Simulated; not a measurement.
# Tm2P2Hg8, r2SCAN: a self-consistent calculation at fixed positions

Program: an electronic-structure code (development build), plane waves with its own PAW datasets. The cell is a known structure type with other elements put in, at an estimated volume. It was generated, and needn't be a real material.

## Input

Lengths are in Å, energies in eV and positions fractional. Keys for the starting density, mixing and convergence are left out.

```yaml
crystal:
  lattice:
    - [-4.28912765, 4.28912765, 3.75554621]
    - [4.28912765, -4.28912765, 3.75554621]
    - [4.28912765, 4.28912765, -3.75554621]
  atoms:
    - { symbol: Tm, position: [0.875, 0.125, 0.75] }
    - { symbol: Tm, position: [0.125, 0.875, 0.25] }
    - { symbol: P, position: [0.625, 0.375, 0.25] }
    - { symbol: P, position: [0.375, 0.625, 0.75] }
    - { symbol: Hg, position: [0.285, 0.213, 0.072] }
    - { symbol: Hg, position: [0.213, 0.641, 0.928] }
    - { symbol: Hg, position: [0.641, 0.213, 0.428] }
    - { symbol: Hg, position: [0.213, 0.285, 0.572] }
    - { symbol: Hg, position: [0.715, 0.787, 0.928] }
    - { symbol: Hg, position: [0.787, 0.715, 0.428] }
    - { symbol: Hg, position: [0.359, 0.787, 0.572] }
    - { symbol: Hg, position: [0.787, 0.359, 0.072] }
kpoints:
  mp_grid: { grid: [3, 3, 3], shift: [0.0, 0.0, 0.0] }
magnetization:
  spin_polarized: false
scf:
  occupations: { method: fermi_dirac }
  lower_state_search: standard
hamiltonian:
  pseudopotentials: { kind: paw }
  xc: r2scan
basis:
  ecutwfc: 500
```

## Result

- Free energy: -137963.3836 eV per cell, -11496.9486 eV per atom (its zero depends on the PAW datasets)
- Energy extrapolated to zero smearing: -137963.0255 eV per cell
- Valence electrons: 216
- k-points at the start of the run: 14 (the crystal's symmetry wasn't imposed)
- Spin: not polarised

Electrons near each atom are the smooth valence density's integral over a sphere (radii in Å: Tm 1.40, P 1.39, Hg 1.40). The spheres may overlap, only waves up to 11 Å⁻¹ are summed, and the values aren't ionic charges.

| Atom | Electrons |
|---|---|
| Tm 1 | 21.10 |
| Tm 2 | 21.10 |
| P 3 | 8.81 |
| P 4 | 8.81 |
| Hg 5 | 19.13 |
| Hg 6 | 19.13 |
| Hg 7 | 19.13 |
| Hg 8 | 19.13 |
| Hg 9 | 19.13 |
| Hg 10 | 19.13 |
| Hg 11 | 19.13 |
| Hg 12 | 19.13 |

Long-wave Fourier components of the smooth valence density, as its integral over the cell times exp(-iG·r), in electrons:

| h k l | d, Å | Re | Im |
|---|---|---|---|
| 0 1 0 | 5.651 | 9.89 | 0.00 |
| 0 1 -1 | 5.651 | -9.89 | 0.00 |
| 1 0 0 | 5.651 | 9.89 | 0.00 |
| 1 0 -1 | 5.651 | 9.89 | 0.00 |
| 1 -1 1 | 4.289 | -67.0 | 0.00 |
| 1 -1 -1 | 4.289 | 67.0 | 0.00 |
| 1 -2 0 | 3.417 | 10.7 | 0.00 |
| 0 1 1 | 3.417 | -10.7 | 0.00 |
| 0 1 -2 | 3.417 | 10.7 | 0.00 |
| 1 0 1 | 3.417 | 10.7 | 0.00 |
| 1 0 -2 | 3.417 | 10.7 | 0.00 |
| 1 -2 1 | 3.417 | 10.7 | 0.00 |
| 2 -1 0 | 3.417 | 10.7 | 0.00 |
| 2 -1 -1 | 3.417 | -10.7 | 0.00 |

This state isn't known to be the ground state.
